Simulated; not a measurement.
# Y3Ga3Mg3, PBE: a self-consistent calculation at fixed positions

Program: an electronic-structure code (development build), plane waves with its own PAW datasets. The cell is strained, with displaced atoms. It was generated, and needn't be a real material.

## Input

Lengths are in Å, energies in eV and positions fractional. Keys for the starting density, mixing and convergence are left out.

```yaml
crystal:
  lattice:
    - [3.633376, 6.299279, -0.015958]
    - [-3.647325, 6.307332, -0.019399]
    - [0.002093, -0.012414, 4.439238]
  atoms:
    - { symbol: "Y", position: [0.562391, 0.427712, 0.516868] }
    - { symbol: "Y", position: [0.441002, 0.999236, 0.46866] }
    - { symbol: "Y", position: [0.00258, 0.577904, 0.490891] }
    - { symbol: Ga, position: [0.339957, 0.333257, 0.998504] }
    - { symbol: Ga, position: [0.660152, 0.663245, 0.983596] }
    - { symbol: Ga, position: [0.980092, 0.012435, 0.501505] }
    - { symbol: Mg, position: [0.244012, 0.752974, 0.992377] }
    - { symbol: Mg, position: [0.744302, 0.008178, 0.989616] }
    - { symbol: Mg, position: [0.989127, 0.249568, 0.994199] }
kpoints:
  mp_grid: { grid: [3, 3, 4], shift: [0.5, 0.0, 0.0] }
magnetization:
  spin_polarized: false
scf:
  occupations: { method: cold, width: 0.0608 }
  lower_state_search: "off"
hamiltonian:
  pseudopotentials: { kind: paw }
  xc: pbe
basis:
  ecutwfc: 420
```

## Result

- Free energy: -28670.8773 eV per cell, -3185.6530 eV per atom (its zero depends on the PAW datasets)
- Energy extrapolated to zero smearing: -28670.8760 eV per cell
- Valence electrons: 102
- k-points at the start of the run: 19
- Spin: not polarised

Electrons near each atom are the smooth valence density's integral over a sphere (radii in Å: Y 1.40, Ga 1.40, Mg 1.40). The spheres may overlap, only waves up to 11 Å⁻¹ are summed, and the values aren't ionic charges.

| Atom | Electrons |
|---|---|
| Y 1 | 8.86 |
| Y 2 | 8.83 |
| Y 3 | 8.83 |
| Ga 4 | 12.16 |
| Ga 5 | 12.12 |
| Ga 6 | 12.06 |
| Mg 7 | 9.00 |
| Mg 8 | 9.06 |
| Mg 9 | 8.99 |

Long-wave Fourier components of the smooth valence density, as its integral over the cell times exp(-iG·r), in electrons:

| h k l | d, Å | Re | Im |
|---|---|---|---|
| 0 1 0 | 6.311 | 1.87 | -1.20 |
| 1 1 0 | 6.303 | 3.58 | 2.26 |
| 1 0 0 | 6.299 | 0.33 | 2.15 |
| 0 0 1 | 4.439 | 13.4 | 1.47 |
| 1 2 0 | 3.643 | 15.1 | 4.11 |
| 1 -1 0 | 3.640 | 13.8 | 6.80 |
| 1 1 -1 | 3.639 | -6.09 | -3.72 |
| 0 1 -1 | 3.637 | -6.95 | 1.52 |
| 2 1 0 | 3.636 | 17.0 | -4.00 |
| 1 0 -1 | 3.632 | -6.04 | -0.78 |
| 1 0 1 | 3.625 | -9.37 | -0.90 |
| 0 1 1 | 3.625 | -7.72 | -1.53 |
| 1 1 1 | 3.620 | -5.50 | 0.60 |
| 0 2 0 | 3.155 | 4.82 | -2.33 |

This state isn't known to be the ground state.
